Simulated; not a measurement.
# Cd5Bi2, r2SCAN: a self-consistent calculation at fixed positions

Program: an electronic-structure code (development build), plane waves with its own PAW datasets. The cell is a known structure type with other elements put in, then strained and with its atoms displaced. It was generated, and needn't be a real material.

## Input

Lengths are in Å, energies in eV and positions fractional. Keys for the starting density, mixing and convergence are left out.

```yaml
crystal:
  lattice:
    - [2.586537, 4.784365, 0.083791]
    - [-2.764334, 4.887016, 0.060305]
    - [0.093129, -3.103842, 8.229453]
  atoms:
    - { symbol: Cd, position: [0.207713, 0.212131, 0.608845] }
    - { symbol: Cd, position: [0.850714, 0.722003, 0.378025] }
    - { symbol: Bi, position: [0.08698, 0.062091, 0.246395] }
    - { symbol: Bi, position: [0.927461, 0.950428, 0.7913] }
    - { symbol: Cd, position: [0.523525, 0.469735, 0.471353] }
    - { symbol: Cd, position: [0.387978, 0.350439, 0.057897] }
    - { symbol: Cd, position: [0.55133, 0.695075, 0.90948] }
kpoints:
  mp_grid: { grid: [4, 4, 2], shift: [0.5, 0.0, 0.0] }
magnetization:
  spin_polarized: false
scf:
  occupations: { method: fermi_dirac }
  lower_state_search: "off"
hamiltonian:
  pseudopotentials: { kind: paw }
  xc: r2scan
basis:
  ecutwfc: 500
```

## Result

- Free energy: -66161.1031 eV per cell, -9451.5862 eV per atom (its zero depends on the PAW datasets)
- Energy extrapolated to zero smearing: -66161.0414 eV per cell
- Valence electrons: 130
- k-points at the start of the run: 16
- Spin: not polarised

Electrons near each atom are the smooth valence density's integral over a sphere (radii in Å: Cd 1.40, Bi 1.40). The spheres may overlap, only waves up to 11 Å⁻¹ are summed, and the values aren't ionic charges.

| Atom | Electrons |
|---|---|
| Cd 1 | 18.59 |
| Cd 2 | 18.59 |
| Bi 3 | 12.75 |
| Bi 4 | 12.75 |
| Cd 5 | 18.62 |
| Cd 6 | 18.58 |
| Cd 7 | 18.60 |

Long-wave Fourier components of the smooth valence density, as its integral over the cell times exp(-iG·r), in electrons:

| h k l | d, Å | Re | Im |
|---|---|---|---|
| 0 0 1 | 8.274 | -9.42 | -1.53 |
| 1 1 -1 | 4.716 | -1.53 | 3.59 |
| 0 1 0 | 4.676 | -9.85 | -1.54 |
| 1 1 0 | 4.548 | 0.87 | -1.22 |
| 1 0 0 | 4.547 | -11.2 | -6.51 |
| 0 1 -1 | 4.432 | 3.78 | -2.58 |
| 1 0 -1 | 4.287 | -19.0 | 0.77 |
| 0 0 2 | 4.137 | 17.9 | 14.5 |
| 0 1 1 | 3.786 | 4.33 | 12.0 |
| 1 1 -2 | 3.759 | -7.58 | -2.73 |
| 1 0 1 | 3.739 | -12.4 | -8.35 |
| 1 1 1 | 3.515 | 14.9 | 2.94 |
| 0 1 -2 | 3.424 | 12.0 | -1.07 |
| 1 0 -2 | 3.340 | -2.17 | -2.54 |

This state isn't known to be the ground state.
